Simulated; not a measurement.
# Ni2TiGa, PBE: a self-consistent calculation at fixed positions

Program: an electronic-structure code (development build), plane waves with its own PAW datasets. The cell matches entry 1522461 of the Crystallography Open Database, at 1.006 times its volume per atom.

## Input

Lengths are in Å, energies in eV and positions fractional. Keys for the starting density, mixing and convergence are left out.

```yaml
crystal:
  lattice:
    - [0.0, 2.94547868, 2.94547868]
    - [2.94547868, 0.0, 2.94547868]
    - [2.94547868, 2.94547868, 0.0]
  atoms:
    - { symbol: Ni, position: [0.25, 0.25, 0.25], spin: 2, spin_axis: [1.0, 0.0, 0.0] }
    - { symbol: Ni, position: [0.75, 0.75, 0.75], spin: 2, spin_axis: [-0.5, 0.86602, 0.0] }
    - { symbol: Ti, position: [0.5, 0.5, 0.5], spin: 1, spin_axis: [-0.49999, -0.86603, 0.0] }
    - { symbol: Ga, position: [0.0, 0.0, 0.0] }
kpoints:
  mp_grid: { grid: [5, 5, 5], shift: [0.0, 0.0, 0.0] }
magnetization:
  noncollinear: true
  spin_orbit: false
scf:
  occupations: { method: fermi_dirac }
hamiltonian:
  pseudopotentials: { kind: paw }
  xc: pbe
basis:
  ecutwfc: 420
```

## Result

- Free energy: -17964.3411 eV per cell, -4491.0853 eV per atom (its zero depends on the PAW datasets)
- Energy extrapolated to zero smearing: -17964.2833 eV per cell
- Valence electrons: 61
- k-points at the start of the run: 10
- Spin: spinor wavefunctions, with every site's spin moment under 0.01 μB

Electrons near each atom are the smooth valence density's integral over a sphere (radii in Å: Ni 1.38, Ti 1.40, Ga 1.40). The spheres may overlap, only waves up to 11 Å⁻¹ are summed, and the values aren't ionic charges.

| Atom | Electrons |
|---|---|
| Ni 1 | 17.98 |
| Ni 2 | 17.98 |
| Ti 3 | 11.29 |
| Ga 4 | 12.52 |

Long-wave Fourier components of the smooth valence density, as its integral over the cell times exp(-iG·r), in electrons:

| h k l | d, Å | Re | Im |
|---|---|---|---|
| 0 1 0 | 3.401 | 1.71 | 0.00 |
| 1 0 0 | 3.401 | 1.71 | 0.00 |
| 0 0 1 | 3.401 | 1.71 | 0.00 |
| 1 1 1 | 3.401 | 1.71 | 0.00 |
| 0 1 1 | 2.946 | -10.9 | 0.00 |
| 1 0 1 | 2.946 | -10.9 | 0.00 |
| 1 1 0 | 2.946 | -10.9 | 0.00 |
| 0 1 -1 | 2.083 | 33.8 | 0.00 |
| 1 0 -1 | 2.083 | 33.8 | 0.00 |
| 1 1 2 | 2.083 | 33.8 | 0.00 |
| 1 2 1 | 2.083 | 33.8 | 0.00 |
| 1 -1 0 | 2.083 | 33.8 | 0.00 |
| 2 1 1 | 2.083 | 33.8 | 0.00 |
| 0 1 2 | 1.776 | 2.22 | 0.00 |

This state isn't known to be the ground state.
